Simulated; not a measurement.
# Zn2P2La, PBE: a self-consistent calculation at fixed positions

Program: an electronic-structure code (development build), plane waves with its own PAW datasets. The cell is a known structure type with other elements put in, then strained and with its atoms displaced. It was generated, and needn't be a real material.

## Input

Lengths are in Å, energies in eV and positions fractional. Keys for the starting density, mixing and convergence are left out.

```yaml
crystal:
  lattice:
    - [2.087494, 3.668538, 0.021007]
    - [-1.940731, 3.583804, 0.006369]
    - [0.02478, 0.026757, 6.996655]
  atoms:
    - { symbol: Zn, position: [0.319143, 0.351725, 0.645294] }
    - { symbol: Zn, position: [0.677364, 0.654335, 0.359842] }
    - { symbol: P, position: [0.331519, 0.317578, 0.251685] }
    - { symbol: P, position: [0.658659, 0.670374, 0.747598] }
    - { symbol: La, position: [0.014216, 0.98746, 0.991292] }
kpoints:
  mp_grid: { grid: [5, 5, 3], shift: [0.0, 0.0, 0.5] }
magnetization:
  spin_polarized: false
scf:
  occupations: { method: fermi_dirac }
  lower_state_search: "off"
hamiltonian:
  pseudopotentials: { kind: paw }
  xc: pbe
basis:
  ecutwfc: 420
```

## Result

- Free energy: -14402.9462 eV per cell, -2880.5892 eV per atom (its zero depends on the PAW datasets)
- Energy extrapolated to zero smearing: -14402.9100 eV per cell
- Valence electrons: 45
- k-points at the start of the run: 38
- Spin: not polarised

Electrons near each atom are the smooth valence density's integral over a sphere (radii in Å: Zn 1.40, P 1.39, La 1.40). The spheres may overlap, only waves up to 11 Å⁻¹ are summed, and the values aren't ionic charges.

| Atom | Electrons |
|---|---|
| Zn 1 | 11.28 |
| Zn 2 | 11.26 |
| P 3 | 4.61 |
| P 4 | 4.66 |
| La 5 | 8.29 |

Long-wave Fourier components of the smooth valence density, as its integral over the cell times exp(-iG·r), in electrons:

| h k l | d, Å | Re | Im |
|---|---|---|---|
| 0 0 1 | 6.996 | -5.05 | 0.70 |
| 1 1 0 | 3.624 | -6.34 | -0.18 |
| 1 0 0 | 3.582 | -5.28 | -0.65 |
| 0 0 2 | 3.498 | -3.82 | 0.68 |
| 0 1 0 | 3.459 | -7.64 | 0.51 |
| 1 1 1 | 3.228 | 1.37 | 0.62 |
| 1 1 -1 | 3.208 | 18.1 | -0.39 |
| 1 0 1 | 3.201 | 17.9 | -0.37 |
| 1 0 -1 | 3.176 | 0.25 | -0.74 |
| 0 1 -1 | 3.104 | 2.99 | 0.24 |
| 0 1 1 | 3.098 | 17.8 | -0.18 |
| 1 1 2 | 2.526 | 18.6 | -0.22 |
| 1 0 2 | 2.515 | -7.87 | 0.36 |
| 1 1 -2 | 2.508 | -7.28 | -0.53 |

This state isn't known to be the ground state.
